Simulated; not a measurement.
# Sb, a composed functional: a self-consistent calculation at fixed positions

Program: an electronic-structure code (development build), plane waves with its own PAW datasets. The cell is a known structure type with other elements put in, then strained and with its atoms displaced. It was generated, and needn't be a real material.

## Input

Lengths are in Å, energies in eV and positions fractional. Keys for the starting density, mixing and convergence are left out.

```yaml
crystal:
  lattice:
    - [-1.964401, 2.092476, 1.68146]
    - [1.998943, -2.091729, 1.722426]
    - [1.982902, 2.11023, -1.680554]
  atoms:
    - { symbol: Sb, position: [0.977539, 0.97087, 0.997565] }
kpoints:
  mp_grid: { grid: [7, 7, 6], shift: [0.0, 0.0, 0.0] }
magnetization:
  spin_polarized: false
scf:
  occupations: { method: fermi_dirac }
  lower_state_search: "off"
hamiltonian:
  pseudopotentials: { kind: paw }
  xc:
    exchange: { pbe: { weight: 1.0, kappa: 0.87, mu: 0.2702 } }
    correlation: lda
basis:
  ecutwfc: 420
```

## Result

- Free energy: -6587.0227 eV per cell, -6587.0227 eV per atom (its zero depends on the PAW datasets)
- Energy extrapolated to zero smearing: -6587.0091 eV per cell
- Valence electrons: 15
- k-points at the start of the run: 148
- Spin: not polarised

Electrons near each atom are the smooth valence density's integral over a sphere (radii in Å: Sb 1.40). The spheres may overlap, only waves up to 11 Å⁻¹ are summed, and the values aren't ionic charges.

| Atom | Electrons |
|---|---|
| Sb 1 | 12.98 |

Long-wave Fourier components of the smooth valence density, as its integral over the cell times exp(-iG·r), in electrons:

| h k l | d, Å | Re | Im |
|---|---|---|---|
| 0 0 1 | 2.903 | 8.61 | 0.13 |
| 1 -1 0 | 2.877 | 8.54 | -0.36 |
| 1 0 0 | 2.645 | 7.84 | 1.11 |
| 0 1 -1 | 2.644 | 7.81 | 1.32 |
| 0 1 0 | 2.614 | 7.71 | 1.43 |
| 1 0 -1 | 2.561 | 7.62 | 0.96 |
| 1 -1 1 | 2.101 | 6.16 | -0.16 |
| 1 -1 -1 | 1.990 | 5.78 | -0.33 |
| 1 1 -1 | 1.702 | 4.53 | 1.44 |
| 1 0 1 | 1.643 | 4.47 | 0.70 |
| 1 -2 1 | 1.633 | 4.38 | -0.93 |
| 0 1 -2 | 1.629 | 4.42 | 0.68 |
| 2 -1 0 | 1.620 | 4.41 | 0.44 |
| 0 1 1 | 1.607 | 4.30 | 0.86 |

This state isn't known to be the ground state.
